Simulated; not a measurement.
# TbBi, r2SCAN: a self-consistent calculation at fixed positions

Program: an electronic-structure code (development build), plane waves with its own PAW datasets. The cell is a known structure type with other elements put in, at an estimated volume. It was generated, and needn't be a real material.

## Input

Lengths are in Å, energies in eV and positions fractional. Keys for the starting density, mixing and convergence are left out.

```yaml
crystal:
  lattice:
    - [0.0, 3.123395, 3.123395]
    - [3.123395, 0.0, 3.123395]
    - [3.123395, 3.123395, 0.0]
  atoms:
    - { symbol: Tb, position: [0.0, 0.0, 0.0] }
    - { symbol: Bi, position: [0.5, 0.5, 0.5] }
kpoints:
  mp_grid: { grid: [5, 5, 5], shift: [0.0, 0.0, 0.0] }
magnetization:
  spin_polarized: false
scf:
  occupations: { method: fermi_dirac, width: 0.0571 }
  lower_state_search: standard
hamiltonian:
  pseudopotentials: { kind: paw }
  xc: r2scan
basis:
  ecutwfc: 500
```

## Result

- Free energy: -22364.4227 eV per cell, -11182.2114 eV per atom (its zero depends on the PAW datasets)
- Energy extrapolated to zero smearing: -22364.4092 eV per cell
- Valence electrons: 34
- k-points at the start of the run: 63 (the crystal's symmetry wasn't imposed)
- Spin: not polarised

Electrons near each atom are the smooth valence density's integral over a sphere (radii in Å: Tb 1.40, Bi 1.40). The spheres may overlap, only waves up to 11 Å⁻¹ are summed, and the values aren't ionic charges.

| Atom | Electrons |
|---|---|
| Tb 1 | 16.76 |
| Bi 2 | 13.15 |

Long-wave Fourier components of the smooth valence density, as its integral over the cell times exp(-iG·r), in electrons:

| h k l | d, Å | Re | Im |
|---|---|---|---|
| 0 1 0 | 3.607 | 3.55 | 0.00 |
| 1 0 0 | 3.607 | 3.56 | 0.00 |
| 0 0 1 | 3.607 | 3.56 | 0.00 |
| 1 1 1 | 3.607 | 3.56 | 0.00 |
| 0 1 1 | 3.123 | 20.2 | 0.00 |
| 1 0 1 | 3.123 | 20.2 | 0.00 |
| 1 1 0 | 3.123 | 20.2 | 0.00 |
| 1 -1 0 | 2.209 | 13.8 | 0.00 |
| 0 1 -1 | 2.209 | 13.8 | 0.00 |
| 1 0 -1 | 2.209 | 13.8 | 0.00 |
| 1 1 2 | 2.209 | 13.8 | 0.00 |
| 1 2 1 | 2.209 | 13.8 | 0.00 |
| 2 1 1 | 2.209 | 13.8 | 0.00 |
| 1 -1 1 | 1.883 | 3.34 | 0.00 |

This state isn't known to be the ground state.
